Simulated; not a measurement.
# Dy2Te2, PBE: a self-consistent calculation at fixed positions

Program: an electronic-structure code (development build), plane waves with its own PAW datasets. The cell is strained, with displaced atoms. It was generated, and needn't be a real material.

## Input

Lengths are in Å, energies in eV and positions fractional. Keys for the starting density, mixing and convergence are left out.

```yaml
crystal:
  lattice:
    - [-3.095914, 0.034273, 3.138363]
    - [3.048972, 0.015589, 3.091422]
    - [-0.018685, 5.915421, 0.049862]
  atoms:
    - { symbol: Dy, position: [0.00839, 0.026, 0.955322] }
    - { symbol: Dy, position: [0.584274, 0.421511, 0.515701] }
    - { symbol: Te, position: [0.004323, 0.007154, 0.484664] }
    - { symbol: Te, position: [0.49056, 0.484392, 0.014222] }
kpoints:
  mp_grid: { grid: [4, 4, 3], shift: [0.0, 0.0, 0.5] }
magnetization:
  spin_polarized: false
scf:
  occupations: { method: fermi_dirac }
  lower_state_search: "off"
hamiltonian:
  pseudopotentials: { kind: paw }
  xc: pbe
basis:
  ecutwfc: 420
```

## Result

- Free energy: -35168.5807 eV per cell, -8792.1452 eV per atom (its zero depends on the PAW datasets)
- Energy extrapolated to zero smearing: -35167.8122 eV per cell
- Valence electrons: 72
- k-points at the start of the run: 26
- Spin: not polarised

Electrons near each atom are the smooth valence density's integral over a sphere (radii in Å: Dy 1.40, Te 1.40). The spheres may overlap, only waves up to 11 Å⁻¹ are summed, and the values aren't ionic charges.

| Atom | Electrons |
|---|---|
| Dy 1 | 17.99 |
| Dy 2 | 18.07 |
| Te 3 | 14.44 |
| Te 4 | 14.32 |

Long-wave Fourier components of the smooth valence density, as its integral over the cell times exp(-iG·r), in electrons:

| h k l | d, Å | Re | Im |
|---|---|---|---|
| 0 0 1 | 5.915 | -0.59 | 3.99 |
| 1 0 0 | 4.408 | 2.15 | 6.09 |
| 0 1 0 | 4.341 | 1.71 | -11.7 |
| 1 0 1 | 3.561 | 3.60 | -5.56 |
| 0 1 1 | 3.512 | 5.50 | 6.43 |
| 1 0 -1 | 3.508 | 4.79 | -10.8 |
| 0 1 -1 | 3.488 | 3.19 | 1.31 |
| 1 1 0 | 3.114 | 45.1 | -2.45 |
| 1 -1 0 | 3.072 | 38.7 | -9.76 |
| 0 0 2 | 2.957 | 41.2 | 4.34 |
| 1 1 1 | 2.774 | 0.00 | 2.80 |
| 1 1 -1 | 2.737 | -1.61 | -2.87 |
| 1 -1 1 | 2.733 | 5.83 | 13.1 |
| 1 -1 -1 | 2.720 | 4.58 | 8.47 |

This state isn't known to be the ground state.
